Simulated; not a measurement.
# Cu4N8, LDA: a self-consistent calculation at fixed positions

Program: an electronic-structure code (development build), plane waves with its own PAW datasets. The cell is a known structure type with other elements put in, at an estimated volume. It was generated, and needn't be a real material.

## Input

Lengths are in Å, energies in eV and positions fractional. Keys for the starting density, mixing and convergence are left out.

```yaml
crystal:
  lattice:
    - [2.84868769, 0.0, 4.53068973]
    - [0.0, 4.51950344, 0.0]
    - [-2.89749503, 0.0, 4.53068973]
  atoms:
    - { symbol: Cu, position: [0.242, 0.975, 0.783] }
    - { symbol: Cu, position: [0.758, 0.475, 0.717] }
    - { symbol: Cu, position: [0.758, 0.025, 0.217] }
    - { symbol: Cu, position: [0.242, 0.525, 0.283] }
    - { symbol: "N", position: [0.1, 0.21, 0.1] }
    - { symbol: "N", position: [0.9, 0.71, 0.4] }
    - { symbol: "N", position: [0.9, 0.79, 0.9] }
    - { symbol: "N", position: [0.1, 0.29, 0.6] }
    - { symbol: "N", position: [0.39, 0.69, 0.9] }
    - { symbol: "N", position: [0.61, 0.19, 0.6] }
    - { symbol: "N", position: [0.61, 0.31, 0.1] }
    - { symbol: "N", position: [0.39, 0.81, 0.4] }
kpoints:
  mp_grid: { grid: [4, 4, 4], shift: [0.5, 0.0, 0.5] }
magnetization:
  spin_polarized: false
scf:
  occupations: { method: cold, width: 0.2087 }
  lower_state_search: "off"
hamiltonian:
  pseudopotentials: { kind: paw }
  xc: lda
basis:
  ecutwfc: 420
```

## Result

- Free energy: -29189.1501 eV per cell, -2432.4292 eV per atom (its zero depends on the PAW datasets)
- Energy extrapolated to zero smearing: -29189.1325 eV per cell
- Valence electrons: 116
- k-points at the start of the run: 24
- Spin: not polarised

Electrons near each atom are the smooth valence density's integral over a sphere (radii in Å: Cu 1.40, N 1.02). The spheres may overlap, only waves up to 11 Å⁻¹ are summed, and the values aren't ionic charges.

| Atom | Electrons |
|---|---|
| Cu 1 | 20.09 |
| Cu 2 | 20.09 |
| Cu 3 | 20.09 |
| Cu 4 | 20.09 |
| N 5 | 4.58 |
| N 6 | 4.58 |
| N 7 | 4.58 |
| N 8 | 4.58 |
| N 9 | 4.59 |
| N 10 | 4.59 |
| N 11 | 4.59 |
| N 12 | 4.59 |

Long-wave Fourier components of the smooth valence density, as its integral over the cell times exp(-iG·r), in electrons:

| h k l | d, Å | Re | Im |
|---|---|---|---|
| 1 0 0 | 4.841 | 4.01 | 0.00 |
| 0 1 1 | 3.311 | 10.8 | 0.00 |
| 0 1 -1 | 3.311 | 10.8 | 0.00 |
| 1 1 0 | 3.304 | 9.68 | 0.00 |
| 1 -1 0 | 3.304 | -9.68 | 0.00 |
| 1 1 1 | 3.200 | 59.8 | 0.00 |
| 1 -1 1 | 3.200 | 59.8 | 0.00 |
| 1 0 2 | 2.679 | 20.1 | 0.00 |
| 0 0 2 | 2.432 | -40.7 | 0.00 |
| 1 1 -1 | 2.425 | -42.7 | 0.00 |
| 1 -1 -1 | 2.425 | -42.7 | 0.00 |
| 2 0 0 | 2.420 | -46.0 | 0.00 |
| 1 1 2 | 2.305 | -7.90 | 0.00 |
| 1 -1 2 | 2.305 | 7.90 | 0.00 |

This state isn't known to be the ground state.
